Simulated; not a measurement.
# CoS4Mo2, r2SCAN: a self-consistent calculation at fixed positions

Program: an electronic-structure code (development build), plane waves with its own PAW datasets. The cell matches entry 2106827 of the Crystallography Open Database, at 1.000 times its volume per atom.

## Input

Lengths are in Å, energies in eV and positions fractional. Keys for the starting density, mixing and convergence are left out.

```yaml
crystal:
  lattice:
    - [6.54618254, 1.63867086, 0.0]
    - [6.54618254, -1.63867086, 0.0]
    - [2.85111727, 0.0, -5.16265829]
  atoms:
    - { symbol: Co, position: [0.0, 0.0, 0.0] }
    - { symbol: S, position: [0.3622, 0.3622, 0.2984] }
    - { symbol: S, position: [0.6378, 0.6378, 0.7016] }
    - { symbol: S, position: [0.1045, 0.1045, 0.2321] }
    - { symbol: S, position: [0.8955, 0.8955, 0.7679] }
    - { symbol: Mo, position: [0.2569, 0.2569, 0.7957] }
    - { symbol: Mo, position: [0.7431, 0.7431, 0.2043] }
kpoints:
  mp_grid: { grid: [6, 6, 4], shift: [0.0, 0.0, 0.0] }
magnetization:
  spin_polarized: true
scf:
  occupations: { method: tetrahedron }
hamiltonian:
  pseudopotentials: { kind: paw }
  xc: r2scan
basis:
  ecutwfc: 500
```

## Result

- Free energy: -18695.1738 eV per cell, -2670.7391 eV per atom (its zero depends on the PAW datasets)
- Valence electrons: 69
- k-points at the start of the run: 47
- Spin: collinear
- Total spin moment of the cell: about 1.8 μB

Electrons near each atom are the smooth valence density's integral over a sphere (radii in Å: Co 1.39, S 1.32, Mo 1.40). The spheres may overlap, only waves up to 11 Å⁻¹ are summed, and the values aren't ionic charges. The spin moments are the program's own, from other spheres that don't overlap.

| Atom | Electrons | Spin moment, μB |
|---|---|---|
| Co 1 | 16.62 | 1.86 |
| S 2 | 5.55 | 0.03 |
| S 3 | 5.55 | 0.03 |
| S 4 | 5.63 | 0.02 |
| S 5 | 5.63 | 0.02 |
| Mo 6 | 12.85 | -0.07 |
| Mo 7 | 12.85 | -0.07 |

Long-wave Fourier components of the smooth valence density, as its integral over the cell times exp(-iG·r), in electrons:

| h k l | d, Å | Re | Im |
|---|---|---|---|
| 1 1 0 | 5.730 | -6.80 | 0.00 |
| 1 1 1 | 5.323 | 7.45 | 0.00 |
| 0 0 1 | 5.163 | 19.8 | 0.00 |
| 2 2 1 | 3.262 | 17.0 | 0.00 |
| 1 1 -1 | 3.152 | 10.1 | 0.00 |
| 0 1 0 | 3.151 | 12.9 | 0.00 |
| 1 0 0 | 3.151 | 12.9 | 0.00 |
| 1 1 2 | 2.947 | 19.7 | 0.00 |
| 2 2 0 | 2.865 | 17.9 | 0.00 |
| 0 1 1 | 2.864 | 21.1 | 0.00 |
| 1 0 1 | 2.864 | 21.1 | 0.00 |
| 2 2 2 | 2.662 | 9.13 | 0.00 |
| 0 0 2 | 2.581 | -6.05 | 0.00 |
| 1 2 1 | 2.581 | -6.81 | 0.00 |

This state isn't known to be the ground state.
